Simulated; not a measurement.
# NiLa2S4, HSE06: a self-consistent calculation at fixed positions

Program: an electronic-structure code (development build), plane waves with its own PAW datasets. The cell is a known structure type with other elements put in, then strained and with its atoms displaced. It was generated, and needn't be a real material.

## Input

Lengths are in Å, energies in eV and positions fractional. Keys for the starting density, mixing and convergence are left out.

```yaml
crystal:
  lattice:
    - [-0.002907, 3.821276, 0.010649]
    - [6.653575, -0.005049, 0.01176]
    - [-3.224935, 1.895735, -6.211459]
  atoms:
    - { symbol: Ni, position: [0.489059, 0.497014, 0.996526] }
    - { symbol: La, position: [0.239316, 0.785605, 0.537441] }
    - { symbol: La, position: [0.727595, 0.237818, 0.494463] }
    - { symbol: S, position: [0.849556, 0.470148, 0.26158] }
    - { symbol: S, position: [0.116859, 0.503951, 0.74052] }
    - { symbol: S, position: [0.331245, 0.973955, 0.259321] }
    - { symbol: S, position: [0.638971, 0.057361, 0.779155] }
kpoints:
  mp_grid: { grid: [3, 2, 2], shift: [0, 0, 0] }
magnetization:
  spin_polarized: false
scf:
  occupations: { method: cold, width: 0.0728 }
hamiltonian:
  pseudopotentials: { kind: paw }
  xc: hse06
basis:
  ecutwfc: 420
```

## Result

The hybrid ran on the mesh above. Its free energy and density were then corrected to a 5×3×3 mesh, by adding the change that a PBE run showed between the two meshes.

- Free energy: -21964.6610 eV per cell, -3137.8087 eV per atom (its zero depends on the PAW datasets)
- Valence electrons: 64
- k-points at the start of the run: 8
- Spin: not polarised

Electrons near each atom are the smooth valence density's integral over a sphere (radii in Å: Ni 1.38, La 1.40, S 1.32). The spheres may overlap, only waves up to 11 Å⁻¹ are summed, and the values aren't ionic charges.

| Atom | Electrons |
|---|---|
| Ni 1 | 16.99 |
| La 2 | 8.34 |
| La 3 | 8.50 |
| S 4 | 5.38 |
| S 5 | 5.49 |
| S 6 | 5.50 |
| S 7 | 5.50 |

Long-wave Fourier components of the smooth valence density, as its integral over the cell times exp(-iG·r), in electrons:

| h k l | d, Å | Re | Im |
|---|---|---|---|
| 0 0 1 | 6.211 | 0.16 | 1.90 |
| 0 1 0 | 5.901 | -14.2 | -2.29 |
| 0 1 -1 | 5.829 | -17.0 | 0.18 |
| 1 0 0 | 3.658 | -14.3 | -0.90 |
| 1 0 1 | 3.647 | -13.9 | -0.69 |
| 0 1 1 | 3.539 | -15.4 | -0.52 |
| 0 1 -2 | 3.492 | -15.6 | -0.12 |
| 0 2 -1 | 3.326 | 18.9 | -0.31 |
| 1 -1 1 | 3.316 | 15.2 | 1.36 |
| 1 1 0 | 3.312 | 17.6 | 0.84 |
| 0 0 2 | 3.106 | 10.7 | 0.40 |
| 0 2 0 | 2.951 | 15.4 | 1.54 |
| 1 -1 0 | 2.940 | -1.72 | -1.53 |
| 1 1 1 | 2.925 | -2.77 | 1.90 |

This state isn't known to be the ground state.
